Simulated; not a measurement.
# YSi2Pd2, LDA with spin-orbit coupling: a self-consistent calculation at fixed positions

Program: an electronic-structure code (development build), plane waves with its own PAW datasets. The cell is a known structure type with other elements put in, at an estimated volume. It was generated, and needn't be a real material.

## Input

Lengths are in Å, energies in eV and positions fractional. Keys for the starting density, mixing and convergence are left out.

```yaml
crystal:
  lattice:
    - [0.0, 4.028335, 0.0]
    - [4.028335, 0.0, 0.0]
    - [2.014167, 2.014167, -4.956721]
  atoms:
    - { symbol: "Y", position: [0.0, 0.0, 0.0] }
    - { symbol: Si, position: [0.375, 0.375, 0.25] }
    - { symbol: Si, position: [0.625, 0.625, 0.75] }
    - { symbol: Pd, position: [0.75, 0.25, 0.5] }
    - { symbol: Pd, position: [0.25, 0.75, 0.5] }
kpoints:
  mp_grid: { grid: [5, 5, 4], shift: [0.5, 0.5, 0.5] }
magnetization:
  noncollinear: true
  spin_orbit: true
scf:
  occupations: { method: fermi_dirac }
hamiltonian:
  pseudopotentials: { kind: paw_fr }
  xc: lda
basis:
  ecutwfc: 420
```

## Result

- Free energy: -18661.7350 eV per cell, -3732.3470 eV per atom (its zero depends on the PAW datasets)
- Energy extrapolated to zero smearing: -18661.6865 eV per cell
- Valence electrons: 55
- k-points at the start of the run: 30
- Spin: spinor wavefunctions, with every site's spin moment under 0.01 μB

Electrons near each atom are the smooth valence density's integral over a sphere (radii in Å: Y 1.40, Si 1.40, Pd 1.40). The spheres may overlap, only waves up to 11 Å⁻¹ are summed, and the values aren't ionic charges.

| Atom | Electrons |
|---|---|
| Y 1 | 8.91 |
| Si 2 | 3.91 |
| Si 3 | 3.91 |
| Pd 4 | 17.80 |
| Pd 5 | 17.80 |

Long-wave Fourier components of the smooth valence density, as its integral over the cell times exp(-iG·r), in electrons:

| h k l | d, Å | Re | Im |
|---|---|---|---|
| 0 0 1 | 4.957 | -22.3 | 0.00 |
| 0 1 0 | 3.732 | 4.03 | 0.00 |
| 0 1 1 | 3.732 | 4.03 | 0.00 |
| 1 0 0 | 3.732 | 4.03 | 0.00 |
| 1 0 1 | 3.732 | 4.03 | 0.00 |
| 1 1 1 | 2.849 | -15.6 | 0.00 |
| 1 -1 0 | 2.849 | -15.6 | 0.00 |
| 0 1 2 | 2.555 | 5.10 | 0.00 |
| 0 1 -1 | 2.555 | 5.10 | 0.00 |
| 1 0 2 | 2.555 | 5.10 | 0.00 |
| 1 0 -1 | 2.555 | 5.10 | 0.00 |
| 0 0 2 | 2.478 | 22.4 | 0.00 |
| 1 1 2 | 2.470 | 23.4 | 0.00 |
| 1 -1 1 | 2.470 | 23.4 | 0.00 |

This state isn't known to be the ground state.
